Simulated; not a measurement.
# Ru6Si6Ce3, a composed functional +U: a self-consistent calculation at fixed positions

Program: an electronic-structure code (development build), plane waves with its own PAW datasets. The cell is a slab in vacuum. It was generated, and needn't be a real material.

## Input

Lengths are in Å, energies in eV and positions fractional. Keys for the starting density, mixing and convergence are left out.

```yaml
crystal:
  lattice:
    - [5.755261, 0.0, 0.0]
    - [1.484876, -3.982011, 0.0]
    - [0.0, 0.0, 19.114525]
  atoms:
    - { symbol: Ru, position: [0.591276, 0.210011, 0.054518] }
    - { symbol: Ru, position: [0.912474, 0.073595, 0.253974] }
    - { symbol: Ru, position: [0.250275, 0.935994, 0.460554] }
    - { symbol: Ru, position: [0.743635, 0.649055, 0.154362] }
    - { symbol: Ru, position: [0.100478, 0.48162, 0.355181] }
    - { symbol: Ru, position: [0.407443, 0.352563, 0.563807] }
    - { symbol: Si, position: [0.558593, 0.24039, 0.181017] }
    - { symbol: Si, position: [0.878172, 0.112739, 0.382638] }
    - { symbol: Si, position: [0.220879, 0.961358, 0.589226] }
    - { symbol: Si, position: [0.757297, 0.650681, 0.024228] }
    - { symbol: Si, position: [0.1243, 0.467998, 0.224868] }
    - { symbol: Si, position: [0.449741, 0.332062, 0.435147] }
    - { symbol: Ce, position: [0.162563, 0.931865, 0.103301] }
    - { symbol: Ce, position: [0.496987, 0.77709, 0.307412] }
    - { symbol: Ce, position: [0.832403, 0.658509, 0.512776] }
kpoints:
  mp_grid: { grid: [4, 5, 1], shift: [0.5, 0.5, 0.0] }
magnetization:
  spin_polarized: false
scf:
  occupations: { method: fermi_dirac }
hamiltonian:
  pseudopotentials: { kind: paw }
  xc: { exchange: pbe, correlation: pbe }
  hubbard:
    projectors: all-electron-ortho-atomic
    sites: [{ species: Ce, l: f, u_eff: 5.03 }]
basis:
  ecutwfc: 420
```

## Result

- Free energy: -58814.2559 eV per cell, -3920.9504 eV per atom (its zero depends on the PAW datasets)
- Energy extrapolated to zero smearing: -58813.9547 eV per cell
- Valence electrons: 156
- k-points at the start of the run: 10
- Spin: not polarised

Electrons near each atom are the smooth valence density's integral over a sphere (radii in Å: Ru 1.40, Si 1.40, Ce 1.40). The spheres may overlap, only waves up to 11 Å⁻¹ are summed, and the values aren't ionic charges.

| Atom | Electrons |
|---|---|
| Ru 1 | 15.21 |
| Ru 2 | 15.31 |
| Ru 3 | 15.28 |
| Ru 4 | 15.34 |
| Ru 5 | 15.26 |
| Ru 6 | 15.14 |
| Si 7 | 3.91 |
| Si 8 | 3.66 |
| Si 9 | 3.42 |
| Si 10 | 3.43 |
| Si 11 | 3.72 |
| Si 12 | 3.78 |
| Ce 13 | 9.21 |
| Ce 14 | 9.23 |
| Ce 15 | 9.19 |

Eigenvalues of the Hubbard occupation matrices (for one spin):

- Ce 13 4f: 0.01 0.01 0.01 0.01 0.01 0.01 0.41
- Ce 14 4f: 0.01 0.01 0.01 0.01 0.02 0.02 0.35
- Ce 15 4f: 0.01 0.01 0.01 0.01 0.01 0.01 0.42

Long-wave Fourier components of the smooth valence density, as its integral over the cell times exp(-iG·r), in electrons:

| h k l | d, Å | Re | Im |
|---|---|---|---|
| 0 0 1 | 19.114 | -26.2 | -71.3 |
| 0 0 2 | 9.557 | 18.6 | -18.8 |
| 0 0 3 | 6.372 | -12.9 | -5.55 |
| 1 0 0 | 5.393 | -1.24 | -0.90 |
| 1 0 1 | 5.190 | 5.21 | 16.2 |
| 1 0 -1 | 5.190 | -15.9 | 44.7 |
| 0 0 4 | 4.779 | 2.43 | -24.4 |
| 1 0 2 | 4.697 | -2.87 | 3.45 |
| 1 0 -2 | 4.697 | -36.9 | -30.3 |
| 1 0 3 | 4.116 | -4.09 | -2.39 |
| 1 0 -3 | 4.116 | 5.74 | -6.06 |
| 0 1 0 | 3.982 | 1.63 | -1.93 |
| 1 1 0 | 3.925 | -0.31 | 3.21 |
| 0 1 1 | 3.898 | 12.5 | -7.58 |

This state isn't known to be the ground state.
